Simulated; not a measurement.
# Br8PdZn2Rb2, a composed functional: a self-consistent calculation at fixed positions

Program: an electronic-structure code (development build), plane waves with its own PAW datasets. The cell is a known structure type with other elements put in, then strained and with its atoms displaced. It was generated, and needn't be a real material.

## Input

Lengths are in Å, energies in eV and positions fractional. Keys for the starting density, mixing and convergence are left out.

```yaml
crystal:
  lattice:
    - [5.963087, 3.410056, 0.012359]
    - [5.956462, -3.398991, 0.023266]
    - [3.409984, 0.018033, -9.201333]
  atoms:
    - { symbol: Br, position: [0.915881, 0.917025, 0.684049] }
    - { symbol: Br, position: [0.076525, 0.100068, 0.305563] }
    - { symbol: Pd, position: [0.004112, 0.996329, 0.003086] }
    - { symbol: Br, position: [0.345752, 0.346152, 0.498074] }
    - { symbol: Br, position: [0.639714, 0.648745, 0.503577] }
    - { symbol: Br, position: [0.906616, 0.372879, 0.853162] }
    - { symbol: Br, position: [0.626199, 0.095259, 0.135478] }
    - { symbol: Br, position: [0.106821, 0.627458, 0.128824] }
    - { symbol: Br, position: [0.36461, 0.897299, 0.858631] }
    - { symbol: Zn, position: [0.110118, 0.141064, 0.611796] }
    - { symbol: Zn, position: [0.850781, 0.857839, 0.40226] }
    - { symbol: Rb, position: [0.391121, 0.401258, 0.823333] }
    - { symbol: Rb, position: [0.600334, 0.604474, 0.173078] }
kpoints:
  mp_grid: { grid: [3, 3, 2], shift: [0.5, 0.5, 0.0] }
magnetization:
  spin_polarized: false
scf:
  occupations: { method: fermi_dirac }
  lower_state_search: "off"
hamiltonian:
  pseudopotentials: { kind: paw }
  xc: { exchange: rpbe, correlation: pbe }
basis:
  ecutwfc: 420
```

## Result

- Free energy: -42504.8894 eV per cell, -3269.6069 eV per atom (its zero depends on the PAW datasets)
- Energy extrapolated to zero smearing: -42504.8893 eV per cell
- Valence electrons: 116
- k-points at the start of the run: 10
- Spin: not polarised

Electrons near each atom are the smooth valence density's integral over a sphere (radii in Å: Br 1.40, Pd 1.40, Zn 1.40, Rb 1.40). The spheres may overlap, only waves up to 11 Å⁻¹ are summed, and the values aren't ionic charges.

| Atom | Electrons |
|---|---|
| Br 1 | 6.11 |
| Br 2 | 6.05 |
| Pd 3 | 17.63 |
| Br 4 | 6.08 |
| Br 5 | 6.10 |
| Br 6 | 6.17 |
| Br 7 | 6.20 |
| Br 8 | 6.24 |
| Br 9 | 6.24 |
| Zn 10 | 10.96 |
| Zn 11 | 10.85 |
| Rb 12 | 7.48 |
| Rb 13 | 7.47 |

Long-wave Fourier components of the smooth valence density, as its integral over the cell times exp(-iG·r), in electrons:

| h k l | d, Å | Re | Im |
|---|---|---|---|
| 0 0 1 | 9.211 | 5.44 | 1.05 |
| 1 0 0 | 5.818 | 23.6 | 0.35 |
| 0 1 0 | 5.815 | 22.1 | 0.18 |
| 1 1 1 | 5.739 | 27.8 | 1.47 |
| 1 1 0 | 5.595 | 15.6 | -0.74 |
| 1 0 1 | 5.381 | 16.1 | -0.89 |
| 0 1 1 | 5.363 | 16.4 | 0.43 |
| 0 0 2 | 4.606 | 11.9 | -1.95 |
| 0 1 -1 | 4.567 | -8.34 | 0.64 |
| 1 0 -1 | 4.559 | -9.00 | -4.21 |
| 1 1 2 | 4.371 | 1.76 | -0.25 |
| 1 1 -1 | 4.184 | 9.35 | -1.09 |
| 1 0 2 | 3.981 | 8.05 | -1.08 |
| 0 1 2 | 3.967 | 7.44 | 1.15 |

This state isn't known to be the ground state.
